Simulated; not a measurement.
# KDyS2, PBE: a self-consistent calculation at fixed positions

Program: an electronic-structure code (development build), plane waves with its own PAW datasets. The cell is disordered. It was generated, and needn't be a real material.

## Input

Lengths are in Å, energies in eV and positions fractional. Keys for the starting density, mixing and convergence are left out.

```yaml
crystal:
  lattice:
    - [4.394321, 1.097743, -0.300087]
    - [0.486374, 4.964096, 0.713115]
    - [-0.547999, 0.498729, 5.469731]
  atoms:
    - { symbol: K, position: [0.136625, 0.099379, 0.869252] }
    - { symbol: Dy, position: [0.68491, 0.438192, 0.253784] }
    - { symbol: S, position: [0.057773, 0.696401, 0.551664] }
    - { symbol: S, position: [0.416484, 0.990825, 0.423603] }
kpoints:
  mp_grid: { grid: [4, 4, 4], shift: [0.0, 0.0, 0.5] }
magnetization:
  spin_polarized: false
scf:
  occupations: { method: fermi_dirac }
  lower_state_search: "off"
hamiltonian:
  pseudopotentials: { kind: paw }
  xc: pbe
basis:
  ecutwfc: 420
```

## Result

- Free energy: -13945.9933 eV per cell, -3486.4983 eV per atom (its zero depends on the PAW datasets)
- Energy extrapolated to zero smearing: -13945.5767 eV per cell
- Valence electrons: 41
- k-points at the start of the run: 32
- Spin: not polarised

Electrons near each atom are the smooth valence density's integral over a sphere (radii in Å: K 1.40, Dy 1.40, S 1.32). The spheres may overlap, only waves up to 11 Å⁻¹ are summed, and the values aren't ionic charges.

| Atom | Electrons |
|---|---|
| K 1 | 7.92 |
| Dy 2 | 17.81 |
| S 3 | 5.17 |
| S 4 | 5.23 |

Long-wave Fourier components of the smooth valence density, as the integral over the cell of the density times exp(-iG·r), in electrons:

| h k l | d, Å | Re | Im |
|---|---|---|---|
| 0 0 1 | 5.243 | -4.35 | -12.1 |
| 0 1 0 | 4.575 | -6.36 | -5.64 |
| 1 0 0 | 4.184 | -1.59 | 5.58 |
| 0 1 1 | 4.062 | -2.53 | 9.36 |
| 1 1 0 | 3.872 | 7.89 | -14.6 |
| 1 0 -1 | 3.708 | -13.7 | -11.8 |
| 1 1 1 | 3.157 | -4.85 | -12.6 |
| 1 1 -1 | 3.074 | 9.02 | 3.23 |
| 0 1 -1 | 3.047 | 5.14 | -17.8 |
| 1 0 1 | 2.958 | 16.1 | 8.34 |
| 1 -1 -1 | 2.720 | 17.1 | -1.53 |
| 1 -1 0 | 2.644 | 1.53 | -15.2 |
| 0 0 2 | 2.622 | -9.50 | 5.35 |
| 0 1 2 | 2.615 | 14.7 | 11.0 |

This state isn't known to be the ground state. Spin polarisation was switched off, and a magnetic state may lie much lower.
